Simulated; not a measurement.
# Er2S4Tl2, PBE: a self-consistent calculation at fixed positions

Program: an electronic-structure code (development build), plane waves with its own PAW datasets. The cell matches entry 1537499 of the Crystallography Open Database, at 0.979 times its volume per atom.

## Input

Lengths are in Å, energies in eV and positions fractional. Keys for the starting density, mixing and convergence are left out.

```yaml
crystal:
  lattice:
    - [3.93187925, 2.27006453, 14.87362404]
    - [-1.96593963, 1.13503226, 7.43681202]
    - [0.0, -2.27007446, 7.43681202]
  atoms:
    - { symbol: Er, position: [0.0, 0.0, 0.0] }
    - { symbol: Er, position: [0.5, 0.0, 0.0] }
    - { symbol: S, position: [0.132, 0.264, 0.264] }
    - { symbol: S, position: [0.632, 0.264, 0.264] }
    - { symbol: S, position: [0.368, 0.736, 0.736] }
    - { symbol: S, position: [0.868, 0.736, 0.736] }
    - { symbol: Tl, position: [0.25, 0.5, 0.5] }
    - { symbol: Tl, position: [0.75, 0.5, 0.5] }
kpoints:
  mp_grid: { grid: [3, 5, 5], shift: [0.0, 0.0, 0.0] }
magnetization:
  spin_polarized: true
scf:
  occupations: { method: fermi_dirac, width: 0.0206 }
hamiltonian:
  pseudopotentials: { kind: paw }
  xc: pbe
basis:
  ecutwfc: 420
```

## Result

- Free energy: -50682.0251 eV per cell, -6335.2531 eV per atom (its zero depends on the PAW datasets)
- Energy extrapolated to zero smearing: -50682.0237 eV per cell
- Valence electrons: 94
- k-points at the start of the run: 38 (the crystal's symmetry wasn't imposed)
- Spin: collinear
- Total spin moment of the cell: about 0.0 μB

Electrons near each atom are the smooth valence density's integral over a sphere (radii in Å: Er 1.40, S 1.32, Tl 1.40). The spheres may overlap, only waves up to 11 Å⁻¹ are summed, and the values aren't ionic charges. The spin moments are the program's own, from other spheres that don't overlap.

| Atom | Electrons | Spin moment, μB |
|---|---|---|
| Er 1 | 19.88 | -2.76 |
| Er 2 | 19.88 | 2.75 |
| S 3 | 5.35 | -0.01 |
| S 4 | 5.35 | 0.01 |
| S 5 | 5.35 | 0.01 |
| S 6 | 5.35 | -0.01 |
| Tl 7 | 11.18 | 0.00 |
| Tl 8 | 11.18 | 0.00 |

Long-wave Fourier components of the smooth valence density, as its integral over the cell times exp(-iG·r), in electrons:

| h k l | d, Å | Re | Im |
|---|---|---|---|
| 2 1 1 | 7.437 | 22.8 | 0.00 |
| 4 2 2 | 3.718 | 36.8 | 0.00 |
| 2 0 0 | 3.366 | 14.2 | 0.00 |
| 0 1 0 | 3.366 | 14.2 | 0.00 |
| 0 0 1 | 3.366 | 14.2 | 0.00 |
| 0 1 1 | 3.257 | 33.4 | 0.00 |
| 2 0 1 | 3.257 | 33.4 | 0.00 |
| 2 1 0 | 3.257 | 33.4 | 0.00 |
| 2 1 2 | 2.906 | 51.1 | 0.00 |
| 4 1 1 | 2.906 | 51.1 | 0.00 |
| 2 2 1 | 2.906 | 51.1 | 0.00 |
| 2 2 2 | 2.707 | 10.8 | 0.00 |
| 4 1 2 | 2.707 | 10.8 | 0.00 |
| 4 2 1 | 2.707 | 10.8 | 0.00 |

This state isn't known to be the ground state. An open f shell has many self-consistent states, and a run often ends in a higher one.
